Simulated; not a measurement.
# Ir2Co2O8, r2SCAN +U: a self-consistent calculation at fixed positions

Program: an electronic-structure code (development build), plane waves with its own PAW datasets. The cell is a known structure type with other elements put in, at an estimated volume. It was generated, and needn't be a real material.

## Input

Lengths are in Å, energies in eV and positions fractional. Keys for the starting density, mixing and convergence are left out.

```yaml
crystal:
  lattice:
    - [-3.20229476, 3.20229476, 2.89595971]
    - [3.20229476, -3.20229476, 2.89595971]
    - [3.20229476, 3.20229476, -2.89595971]
  atoms:
    - { symbol: Ir, position: [0.375, 0.625, 0.75] }
    - { symbol: Ir, position: [0.625, 0.375, 0.25] }
    - { symbol: Co, position: [0.875, 0.125, 0.75] }
    - { symbol: Co, position: [0.125, 0.875, 0.25] }
    - { symbol: O, position: [0.2619, 0.1959, 0.066] }
    - { symbol: O, position: [0.1959, 0.6299, 0.934] }
    - { symbol: O, position: [0.6299, 0.1959, 0.434] }
    - { symbol: O, position: [0.1959, 0.2619, 0.566] }
    - { symbol: O, position: [0.7381, 0.8041, 0.934] }
    - { symbol: O, position: [0.8041, 0.7381, 0.434] }
    - { symbol: O, position: [0.3701, 0.8041, 0.566] }
    - { symbol: O, position: [0.8041, 0.3701, 0.066] }
kpoints:
  mp_grid: { grid: [4, 4, 4], shift: [0.5, 0.5, 0.5] }
magnetization:
  spin_polarized: false
scf:
  occupations: { method: fermi_dirac, width: 0.0261 }
  lower_state_search: "off"
hamiltonian:
  pseudopotentials: { kind: paw }
  xc: r2scan
  hubbard:
    projectors: all-electron-ortho-atomic
    sites: [{ species: Co, l: d, u: 4.61, j: 0.43 }]
basis:
  ecutwfc: 500
```

## Result

- Free energy: -38670.6208 eV per cell, -3222.5517 eV per atom (its zero depends on the PAW datasets)
- Energy extrapolated to zero smearing: -38670.6080 eV per cell
- Valence electrons: 116
- k-points at the start of the run: 11
- Spin: not polarised

Electrons near each atom are the smooth valence density's integral over a sphere (radii in Å: Ir 1.40, Co 1.39, O 0.95). The spheres may overlap, only waves up to 11 Å⁻¹ are summed, and the values aren't ionic charges.

| Atom | Electrons |
|---|---|
| Ir 1 | 20.53 |
| Ir 2 | 20.53 |
| Co 3 | 16.72 |
| Co 4 | 16.72 |
| O 5 | 6.17 |
| O 6 | 6.17 |
| O 7 | 6.17 |
| O 8 | 6.17 |
| O 9 | 6.17 |
| O 10 | 6.17 |
| O 11 | 6.17 |
| O 12 | 6.17 |

Eigenvalues of the Hubbard occupation matrices (for one spin):

- Co 3 3d: 0.17 0.64 0.99 0.99 0.99
- Co 4 3d: 0.17 0.64 0.99 0.99 0.99

Long-wave Fourier components of the smooth valence density, as its integral over the cell times exp(-iG·r), in electrons:

| h k l | d, Å | Re | Im |
|---|---|---|---|
| 0 1 0 | 4.296 | 1.79 | 0.00 |
| 0 1 -1 | 4.296 | -1.79 | 0.00 |
| 1 0 0 | 4.296 | 1.79 | 0.00 |
| 1 0 -1 | 4.296 | 1.79 | 0.00 |
| 1 -1 1 | 3.202 | -52.3 | 0.00 |
| 1 -1 -1 | 3.202 | 52.3 | 0.00 |
| 0 1 1 | 2.567 | -4.96 | 0.00 |
| 0 1 -2 | 2.567 | 4.96 | 0.00 |
| 1 0 1 | 2.567 | 4.96 | 0.00 |
| 1 0 -2 | 2.567 | 4.96 | 0.00 |
| 1 -2 0 | 2.567 | 4.96 | 0.00 |
| 1 -2 1 | 2.567 | 4.96 | 0.00 |
| 2 -1 0 | 2.567 | 4.96 | 0.00 |
| 2 -1 -1 | 2.567 | -4.96 | 0.00 |

This state isn't known to be the ground state.
